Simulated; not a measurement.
# Se2CrAg, a composed functional: a self-consistent calculation at fixed positions

Program: an electronic-structure code (development build), plane waves with its own PAW datasets. The cell matches entry 1509271 of the Crystallography Open Database, at 0.986 times its volume per atom.

## Input

Lengths are in Å, energies in eV and positions fractional. Keys for the starting density, mixing and convergence are left out.

```yaml
crystal:
  lattice:
    - [3.673601, 0.0, 0.0]
    - [-1.836801, 3.181432, 0.0]
    - [-1.836801, 1.060477, 7.039988]
  atoms:
    - { symbol: Se, position: [0.14, 0.86, 0.42], spin: 0.0 }
    - { symbol: Cr, position: [0.73, 0.27, 0.19], spin: 3.0 }
    - { symbol: Ag, position: [0.27, 0.73, 0.81], spin: 0.0 }
    - { symbol: Se, position: [0.0, 0.0, 0.0], spin: 0.0 }
kpoints:
  mp_grid: { grid: [3, 3, 2], shift: [0, 0, 0] }
magnetization:
  spin_polarized: true
scf:
  occupations: { method: fermi_dirac, width: 0.0124 }
hamiltonian:
  pseudopotentials: { kind: paw }
  xc:
    exchange: pbe
    correlation: pbe
    exx: { coeff: 0.186, omega: 0.226 }
basis:
  ecutwfc: 420
```

## Result

The hybrid ran on the mesh above. Its free energy and density were then corrected to a 6×6×3 mesh, by adding the change that a PBE run showed between the two meshes.

- Free energy: -21910.6675 eV per cell, -5477.6669 eV per atom (its zero depends on the PAW datasets)
- Valence electrons: 65
- k-points at the start of the run: 8
- Spin: collinear
- Total spin moment of the cell: about 3.0 μB

Electrons near each atom are the smooth valence density's integral over a sphere (radii in Å: Se 1.40, Cr 1.40, Ag 1.40). The spheres may overlap, only waves up to 11 Å⁻¹ are summed, and the values aren't ionic charges. The spin moments are the program's own, from other spheres that don't overlap.

| Atom | Electrons | Spin moment, μB |
|---|---|---|
| Se 1 | 14.97 | -0.32 |
| Cr 2 | 13.19 | 3.20 |
| Ag 3 | 18.17 | -0.02 |
| Se 4 | 15.43 | -0.14 |

Long-wave Fourier components of the smooth valence density, as its integral over the cell times exp(-iG·r), in electrons:

| h k l | d, Å | Re | Im |
|---|---|---|---|
| 0 0 1 | 7.040 | 12.9 | -2.78 |
| 0 0 2 | 3.520 | 0.69 | 12.7 |
| 1 0 0 | 3.146 | 15.5 | -12.0 |
| 0 1 0 | 3.146 | 15.5 | 12.0 |
| 1 -1 -1 | 3.146 | 15.5 | 12.0 |
| 0 1 1 | 3.046 | -12.6 | -9.93 |
| 1 0 -1 | 3.046 | -12.6 | 9.93 |
| 1 -1 0 | 3.046 | -12.6 | -9.93 |
| 1 0 1 | 2.725 | 18.7 | 2.27 |
| 0 1 -1 | 2.725 | 18.7 | -2.27 |
| 1 -1 -2 | 2.725 | 18.7 | -2.27 |
| 0 1 2 | 2.541 | -4.75 | 6.91 |
| 1 0 -2 | 2.541 | -4.75 | -6.91 |
| 1 -1 1 | 2.541 | -4.75 | 6.91 |

This state isn't known to be the ground state.
